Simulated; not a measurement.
# KPt2Er, a composed functional: a self-consistent calculation at fixed positions

Program: an electronic-structure code (development build), plane waves with its own PAW datasets. The cell is a known structure type with other elements put in, at an estimated volume. It was generated, and needn't be a real material.

## Input

Lengths are in Å, energies in eV and positions fractional. Keys for the starting density, mixing and convergence are left out.

```yaml
crystal:
  lattice:
    - [3.6957771, 0.0, 0.0]
    - [-1.84788855, 3.20063965, 0.0]
    - [0.0, -2.13375604, 6.67322532]
  atoms:
    - { symbol: K, position: [0.0, 0.0, 0.0] }
    - { symbol: Pt, position: [0.24, 0.48, 0.72] }
    - { symbol: Pt, position: [0.76, 0.52, 0.28] }
    - { symbol: Er, position: [0.5, 0.0, 0.5] }
kpoints:
  mp_grid: { grid: [6, 6, 3], shift: [0.0, 0.0, 0.5] }
magnetization:
  spin_polarized: false
scf:
  occupations: { method: fermi_dirac, width: 0.0827 }
  lower_state_search: "off"
hamiltonian:
  pseudopotentials: { kind: paw }
  xc:
    exchange: { pbe: { weight: 1.0, kappa: 1.1, mu: 0.1835 } }
    correlation: pbe
basis:
  ecutwfc: 420
```

## Result

- Free energy: -38515.9697 eV per cell, -9628.9924 eV per atom (its zero depends on the PAW datasets)
- Energy extrapolated to zero smearing: -38515.7364 eV per cell
- Valence electrons: 67
- k-points at the start of the run: 34
- Spin: not polarised

Electrons near each atom are the smooth valence density's integral over a sphere (radii in Å: K 1.40, Pt 1.40, Er 1.40). The spheres may overlap, only waves up to 11 Å⁻¹ are summed, and the values aren't ionic charges.

| Atom | Electrons |
|---|---|
| K 1 | 8.16 |
| Pt 2 | 17.18 |
| Pt 3 | 17.18 |
| Er 4 | 20.60 |

Long-wave Fourier components of the smooth valence density, as its integral over the cell times exp(-iG·r), in electrons:

| h k l | d, Å | Re | Im |
|---|---|---|---|
| 0 0 1 | 6.673 | -18.2 | 0.00 |
| 0 0 2 | 3.337 | -1.21 | 0.00 |
| 1 0 0 | 3.160 | -8.28 | 0.00 |
| 1 -1 0 | 3.160 | -8.28 | 0.00 |
| 0 1 -1 | 3.160 | -8.28 | 0.00 |
| 1 0 -1 | 3.049 | -2.17 | 0.00 |
| 0 1 0 | 3.049 | -2.17 | 0.00 |
| 1 -1 1 | 3.049 | -2.17 | 0.00 |
| 1 0 1 | 2.696 | 37.0 | 0.00 |
| 0 1 -2 | 2.696 | 37.0 | 0.00 |
| 1 -1 -1 | 2.696 | 37.0 | 0.00 |
| 1 0 -2 | 2.500 | -2.92 | 0.00 |
| 0 1 1 | 2.500 | -2.92 | 0.00 |
| 1 -1 2 | 2.500 | -2.92 | 0.00 |

This state isn't known to be the ground state.
